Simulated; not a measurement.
# TeB2Cl6, PBE: a self-consistent calculation at fixed positions

Program: an electronic-structure code (development build), plane waves with its own PAW datasets. The cell is a known structure type with other elements put in, at an estimated volume. It was generated, and needn't be a real material.

## Input

Lengths are in Å, energies in eV and positions fractional. Keys for the starting density, mixing and convergence are left out.

```yaml
crystal:
  lattice:
    - [0.0, 4.736115, 4.736115]
    - [4.736115, 0.0, 4.736115]
    - [4.736115, 4.736115, 0.0]
  atoms:
    - { symbol: Te, position: [0.0, 0.0, 0.0] }
    - { symbol: B, position: [0.25, 0.25, 0.25] }
    - { symbol: B, position: [0.75, 0.75, 0.75] }
    - { symbol: Cl, position: [0.755, 0.245, 0.245] }
    - { symbol: Cl, position: [0.245, 0.755, 0.245] }
    - { symbol: Cl, position: [0.245, 0.755, 0.755] }
    - { symbol: Cl, position: [0.755, 0.245, 0.755] }
    - { symbol: Cl, position: [0.245, 0.245, 0.755] }
    - { symbol: Cl, position: [0.755, 0.755, 0.245] }
kpoints:
  mp_grid: { grid: [4, 4, 4], shift: [0.0, 0.0, 0.0] }
magnetization:
  spin_polarized: false
scf:
  occupations: { method: fermi_dirac }
  lower_state_search: "off"
hamiltonian:
  pseudopotentials: { kind: paw }
  xc: pbe
basis:
  ecutwfc: 420
```

## Result

- Free energy: -13761.1874 eV per cell, -1529.0208 eV per atom (its zero depends on the PAW datasets)
- Energy extrapolated to zero smearing: -13761.1335 eV per cell
- Valence electrons: 64
- k-points at the start of the run: 8
- Spin: not polarised

Electrons near each atom are the smooth valence density's integral over a sphere (radii in Å: Te 1.40, B 1.15, Cl 1.28). The spheres may overlap, only waves up to 11 Å⁻¹ are summed, and the values aren't ionic charges.

| Atom | Electrons |
|---|---|
| Te 1 | 14.51 |
| B 2 | 1.72 |
| B 3 | 1.72 |
| Cl 4 | 6.26 |
| Cl 5 | 6.26 |
| Cl 6 | 6.26 |
| Cl 7 | 6.26 |
| Cl 8 | 6.26 |
| Cl 9 | 6.26 |

Long-wave Fourier components of the smooth valence density, as its integral over the cell times exp(-iG·r), in electrons:

| h k l | d, Å | Re | Im |
|---|---|---|---|
| 0 0 1 | 5.469 | 14.1 | 0.00 |
| 0 1 0 | 5.469 | 14.1 | 0.00 |
| 1 0 0 | 5.469 | 14.1 | 0.00 |
| 1 1 1 | 5.469 | 14.1 | 0.00 |
| 0 1 1 | 4.736 | 19.2 | 0.00 |
| 1 0 1 | 4.736 | 19.2 | 0.00 |
| 1 1 0 | 4.736 | 19.2 | 0.00 |
| 1 2 1 | 3.349 | 4.42 | 0.00 |
| 2 1 1 | 3.349 | 4.42 | 0.00 |
| 0 1 -1 | 3.349 | 4.42 | 0.00 |
| 1 0 -1 | 3.349 | 4.42 | 0.00 |
| 1 1 2 | 3.349 | 4.42 | 0.00 |
| 1 -1 0 | 3.349 | 4.42 | 0.00 |
| 0 1 2 | 2.856 | 8.63 | 0.00 |

This state isn't known to be the ground state.
